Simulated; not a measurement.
# BSi2Ni6, a composed functional +U: a self-consistent calculation at fixed positions

Program: an electronic-structure code (development build), plane waves with its own PAW datasets. The cell matches entry 1511270 of the Crystallography Open Database, at 1.032 times its volume per atom.

## Input

Lengths are in Å, energies in eV and positions fractional. Keys for the starting density, mixing and convergence are left out.

```yaml
crystal:
  lattice:
    - [6.169542, 0.0, 0.0]
    - [-3.084771, 5.342985, 0.0]
    - [0.0, 0.0, 2.925606]
  atoms:
    - { symbol: B, position: [0.0, 0.0, 0.5] }
    - { symbol: Si, position: [0.3333, 0.6667, 0.0] }
    - { symbol: Si, position: [0.6667, 0.3333, 0.0] }
    - { symbol: Ni, position: [0.608, 0.0, 0.5] }
    - { symbol: Ni, position: [0.392, 0.392, 0.5] }
    - { symbol: Ni, position: [0.0, 0.608, 0.5] }
    - { symbol: Ni, position: [0.247, 0.0, 0.0] }
    - { symbol: Ni, position: [0.753, 0.753, 0.0] }
    - { symbol: Ni, position: [0.0, 0.247, 0.0] }
kpoints:
  mp_grid: { grid: [4, 4, 6], shift: [0.0, 0.0, 0.5] }
magnetization:
  spin_polarized: false
scf:
  occupations: { method: fermi_dirac }
  lower_state_search: "off"
hamiltonian:
  pseudopotentials: { kind: paw }
  xc: { exchange: r2scan, correlation: pbesol }
  hubbard:
    projectors: all-electron-ortho-atomic
    sites: [{ species: Ni, l: d, u: 2.91, j: 0.41 }]
basis:
  ecutwfc: 500
```

## Result

- Free energy: -36534.3577 eV per cell, -4059.3731 eV per atom (its zero depends on the PAW datasets)
- Energy extrapolated to zero smearing: -36534.2955 eV per cell
- Valence electrons: 119
- k-points at the start of the run: 21
- Spin: not polarised

Electrons near each atom are the smooth valence density's integral over a sphere (radii in Å: B 1.15, Si 1.40, Ni 1.38). The spheres may overlap, only waves up to 11 Å⁻¹ are summed, and the values aren't ionic charges.

| Atom | Electrons |
|---|---|
| B 1 | 2.85 |
| Si 2 | 3.81 |
| Si 3 | 3.81 |
| Ni 4 | 18.05 |
| Ni 5 | 18.05 |
| Ni 6 | 18.05 |
| Ni 7 | 18.16 |
| Ni 8 | 18.16 |
| Ni 9 | 18.16 |

Eigenvalues of the Hubbard occupation matrices (for one spin):

- Ni 4 3d: 0.84 0.88 0.91 0.91 0.95
- Ni 5 3d: 0.84 0.88 0.91 0.91 0.95
- Ni 6 3d: 0.84 0.88 0.91 0.91 0.95
- Ni 7 3d: 0.86 0.87 0.91 0.91 0.92
- Ni 8 3d: 0.86 0.87 0.91 0.91 0.92
- Ni 9 3d: 0.86 0.87 0.91 0.91 0.92

Long-wave Fourier components of the smooth valence density, as its integral over the cell times exp(-iG·r), in electrons:

| h k l | d, Å | Re | Im |
|---|---|---|---|
| 0 1 0 | 5.343 | 7.53 | 0.00 |
| 1 0 0 | 5.343 | 7.53 | 0.00 |
| 1 -1 0 | 5.343 | 7.52 | 0.00 |
| 1 1 0 | 3.085 | -28.3 | 3.74 |
| 1 -2 0 | 3.085 | -28.3 | 3.74 |
| 2 -1 0 | 3.085 | -28.3 | -3.74 |
| 0 0 1 | 2.926 | 0.68 | 0.00 |
| 0 2 0 | 2.671 | 5.90 | 0.00 |
| 2 0 0 | 2.671 | 5.90 | 0.00 |
| 2 -2 0 | 2.671 | 5.90 | 0.00 |
| 0 1 1 | 2.566 | 18.5 | 0.00 |
| 0 1 -1 | 2.566 | 18.5 | 0.00 |
| 1 0 1 | 2.566 | 18.5 | 0.00 |
| 1 0 -1 | 2.566 | 18.5 | 0.00 |

This state isn't known to be the ground state.
